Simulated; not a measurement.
# HoAs, a composed functional: a self-consistent calculation at fixed positions

Program: an electronic-structure code (development build), plane waves with its own PAW datasets. The cell is a known structure type with other elements put in, at an estimated volume. It was generated, and needn't be a real material.

## Input

Lengths are in Å, energies in eV and positions fractional. Keys for the starting density, mixing and convergence are left out.

```yaml
crystal:
  lattice:
    - [0.0, 2.892193, 2.892193]
    - [2.892193, 0.0, 2.892193]
    - [2.892193, 2.892193, 0.0]
  atoms:
    - { symbol: Ho, position: [0.0, 0.0, 0.0] }
    - { symbol: As, position: [0.5, 0.5, 0.5] }
kpoints:
  mp_grid: { grid: [5, 5, 5], shift: [0.0, 0.0, 0.0] }
magnetization:
  spin_polarized: false
scf:
  occupations: { method: fermi_dirac }
  lower_state_search: "off"
hamiltonian:
  pseudopotentials: { kind: paw }
  xc: { exchange: { pbe: 0.26, b88: 0.74 }, correlation: lyp }
basis:
  ecutwfc: 420
```

## Result

- Free energy: -16197.6830 eV per cell, -8098.8415 eV per atom (its zero depends on the PAW datasets)
- Energy extrapolated to zero smearing: -16197.3537 eV per cell
- Valence electrons: 36
- k-points at the start of the run: 10
- Spin: not polarised

Electrons near each atom are the smooth valence density's integral over a sphere (radii in Å: Ho 1.40, As 1.40). The spheres may overlap, only waves up to 11 Å⁻¹ are summed, and the values aren't ionic charges.

| Atom | Electrons |
|---|---|
| Ho 1 | 18.94 |
| As 2 | 14.23 |

Long-wave Fourier components of the smooth valence density, as its integral over the cell times exp(-iG·r), in electrons:

| h k l | d, Å | Re | Im |
|---|---|---|---|
| 0 0 1 | 3.340 | 3.66 | 0.00 |
| 0 1 0 | 3.340 | 3.66 | 0.00 |
| 1 0 0 | 3.340 | 3.66 | 0.00 |
| 1 1 1 | 3.340 | 3.66 | 0.00 |
| 0 1 1 | 2.892 | 23.1 | 0.00 |
| 1 0 1 | 2.892 | 23.1 | 0.00 |
| 1 1 0 | 2.892 | 23.1 | 0.00 |
| 0 1 -1 | 2.045 | 16.9 | 0.00 |
| 1 0 -1 | 2.045 | 16.9 | 0.00 |
| 1 1 2 | 2.045 | 16.9 | 0.00 |
| 1 2 1 | 2.045 | 16.9 | 0.00 |
| 1 -1 0 | 2.045 | 16.9 | 0.00 |
| 2 1 1 | 2.045 | 16.9 | 0.00 |
| 0 1 2 | 1.744 | 1.73 | 0.00 |

This state isn't known to be the ground state.
